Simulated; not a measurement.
# FeHf7O16, LDA +U: a self-consistent calculation at fixed positions

Program: an electronic-structure code (development build), plane waves with its own PAW datasets. The cell is a crystal's, with a point defect. It was generated, and needn't be a real material.

## Input

Lengths are in Å, energies in eV and positions fractional. Keys for the starting density, mixing and convergence are left out.

```yaml
crystal:
  lattice:
    - [0.0, 5.09525087, 5.09525087]
    - [5.09525087, 0.0, 5.09525087]
    - [5.09525087, 5.09525087, 0.0]
  atoms:
    - { symbol: Fe, position: [0.0, 0.0, 0.0], spin: 5.0 }
    - { symbol: Hf, position: [0.0, 0.0, 0.5] }
    - { symbol: Hf, position: [0.0, 0.5, 0.0] }
    - { symbol: Hf, position: [0.0, 0.5, 0.5] }
    - { symbol: Hf, position: [0.5, 0.0, 0.0] }
    - { symbol: Hf, position: [0.5, 0.0, 0.5] }
    - { symbol: Hf, position: [0.5, 0.5, 0.0] }
    - { symbol: Hf, position: [0.5, 0.5, 0.5] }
    - { symbol: O, position: [0.127671458, 0.127671458, 0.127671458] }
    - { symbol: O, position: [0.127671458, 0.127671458, 0.616985626] }
    - { symbol: O, position: [0.127671458, 0.616985626, 0.127671458] }
    - { symbol: O, position: [0.125, 0.625, 0.625] }
    - { symbol: O, position: [0.616985626, 0.127671458, 0.127671458] }
    - { symbol: O, position: [0.625, 0.125, 0.625] }
    - { symbol: O, position: [0.625, 0.625, 0.125] }
    - { symbol: O, position: [0.625, 0.625, 0.625] }
    - { symbol: O, position: [0.375, 0.375, 0.375] }
    - { symbol: O, position: [0.375, 0.375, 0.875] }
    - { symbol: O, position: [0.375, 0.875, 0.375] }
    - { symbol: O, position: [0.383014374, 0.872328542, 0.872328542] }
    - { symbol: O, position: [0.875, 0.375, 0.375] }
    - { symbol: O, position: [0.872328542, 0.383014374, 0.872328542] }
    - { symbol: O, position: [0.872328542, 0.872328542, 0.383014374] }
    - { symbol: O, position: [0.872328542, 0.872328542, 0.872328542] }
kpoints:
  mp_grid: { grid: [3, 3, 3], shift: [0.0, 0.0, 0.0] }
magnetization:
  spin_polarized: true
scf:
  occupations: { method: fermi_dirac }
hamiltonian:
  pseudopotentials: { kind: paw }
  xc: lda
  hubbard:
    projectors: all-electron-ortho-atomic
    sites: [{ species: Fe, l: d, u_eff: 6.39 }]
basis:
  ecutwfc: 420
total_charge: -1
```

## Result

- Free energy: -121659.6095 eV per cell, -5069.1504 eV per atom (its zero depends on the PAW datasets)
- Energy extrapolated to zero smearing: -121659.6093 eV per cell
- Valence electrons: 295
- k-points at the start of the run: 4
- Spin: collinear

Electrons near each atom are the smooth valence density's integral over a sphere (radii in Å: Fe 1.40, Hf 1.40, O 0.95). The spheres may overlap, only waves up to 11 Å⁻¹ are summed, and the values aren't ionic charges. The spin moments are the program's own, from other spheres that don't overlap.

| Atom | Electrons | Spin moment, μB |
|---|---|---|
| Fe 1 | 14.92 | 4.07 |
| Hf 2 | 24.20 | 0.00 |
| Hf 3 | 24.20 | 0.00 |
| Hf 4 | 24.20 | 0.00 |
| Hf 5 | 24.20 | 0.00 |
| Hf 6 | 24.20 | 0.00 |
| Hf 7 | 24.20 | 0.00 |
| Hf 8 | 24.17 | 0.00 |
| O 9 | 5.75 | 0.07 |
| O 10 | 5.75 | 0.07 |
| O 11 | 5.75 | 0.07 |
| O 12 | 5.79 | 0.01 |
| O 13 | 5.75 | 0.07 |
| O 14 | 5.79 | 0.01 |
| O 15 | 5.79 | 0.01 |
| O 16 | 5.79 | 0.01 |
| O 17 | 5.79 | 0.01 |
| O 18 | 5.79 | 0.01 |
| O 19 | 5.79 | 0.01 |
| O 20 | 5.75 | 0.07 |
| O 21 | 5.79 | 0.01 |
| O 22 | 5.75 | 0.07 |
| O 23 | 5.75 | 0.07 |
| O 24 | 5.75 | 0.07 |

Eigenvalues of the Hubbard occupation matrices (spin up; spin down):

- Fe 1 3d: 1.00 1.00 1.00 1.00 1.00; 0.04 0.04 0.24 0.24 0.24

Long-wave Fourier components of the smooth valence density, as its integral over the cell times exp(-iG·r), in electrons:

| h k l | d, Å | Re | Im |
|---|---|---|---|
| 0 0 1 | 5.883 | -9.40 | 0.00 |
| 0 1 0 | 5.883 | -9.40 | 0.00 |
| 1 0 0 | 5.883 | -9.40 | 0.00 |
| 1 1 1 | 5.883 | -9.40 | 0.00 |
| 0 1 1 | 5.095 | -9.76 | 0.00 |
| 1 0 1 | 5.095 | -9.76 | 0.00 |
| 1 1 0 | 5.095 | -9.76 | 0.00 |
| 0 1 -1 | 3.603 | -7.02 | 0.00 |
| 1 0 -1 | 3.603 | -7.02 | 0.00 |
| 1 1 2 | 3.603 | -7.02 | 0.00 |
| 1 2 1 | 3.603 | -7.02 | 0.00 |
| 1 -1 0 | 3.603 | -7.02 | 0.00 |
| 2 1 1 | 3.603 | -7.02 | 0.00 |
| 0 1 2 | 3.073 | -6.55 | 0.00 |

This state isn't known to be the ground state.
